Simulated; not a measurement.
# AlCu, a composed functional: a self-consistent calculation at fixed positions

Program: an electronic-structure code (development build), plane waves with its own PAW datasets. The system is an isolated atom, molecule or cluster in a periodic box.

## Input

Lengths are in Å, energies in eV and positions fractional. Keys for the starting density, mixing and convergence are left out.

```yaml
crystal:
  lattice:
    - [9.933935, 0.0, 0.0]
    - [0.0, 12.829615, 0.0]
    - [0.0, 0.0, 9.935802]
  atoms:
    - { symbol: Al, position: [0.229724, 0.297863, 0.740092] }
    - { symbol: Cu, position: [0.265677, 0.166388, 0.591958] }
kpoints:
  mp_grid: { grid: [1, 1, 1], shift: [0.0, 0.0, 0.0] }
magnetization:
  spin_polarized: false
scf:
  occupations: { method: fermi_dirac }
  lower_state_search: "off"
hamiltonian:
  pseudopotentials: { kind: paw }
  xc: { exchange: r2scan, correlation: pbe }
basis:
  ecutwfc: 500
```

## Result

- Free energy: -7165.5861 eV per cell, -3582.7931 eV per atom (its zero depends on the PAW datasets)
- Energy extrapolated to zero smearing: -7165.5860 eV per cell
- Valence electrons: 22
- k-points at the start of the run: 1
- Spin: not polarised

Electrons near each atom are the smooth valence density's integral over a sphere (radii in Å: Al 1.40, Cu 1.40). The spheres may overlap, only waves up to 11 Å⁻¹ are summed, and the values aren't ionic charges.

| Atom | Electrons |
|---|---|
| Al 1 | 1.71 |
| Cu 2 | 18.25 |

Long-wave Fourier components of the smooth valence density, as its integral over the cell times exp(-iG·r), in electrons:

| h k l | d, Å | Re | Im |
|---|---|---|---|
| 0 1 0 | 12.830 | 8.53 | -18.7 |
| 0 0 1 | 9.936 | -15.6 | 12.6 |
| 1 0 0 | 9.934 | -1.47 | -20.9 |
| 0 1 1 | 7.856 | 3.09 | 17.6 |
| 0 1 -1 | 7.856 | -18.4 | 9.01 |
| 1 1 0 | 7.855 | -18.8 | -7.07 |
| 1 -1 0 | 7.855 | 16.8 | -9.60 |
| 1 0 1 | 7.025 | 13.4 | 14.4 |
| 1 0 -1 | 7.025 | -10.5 | 15.8 |
| 0 2 0 | 6.415 | -10.5 | -14.3 |
| 1 1 1 | 6.162 | 17.2 | -4.62 |
| 1 1 -1 | 6.162 | 9.93 | 16.9 |
| 1 -1 1 | 6.162 | -7.35 | 18.3 |
| 1 -1 -1 | 6.162 | -17.0 | -0.94 |

This state isn't known to be the ground state.
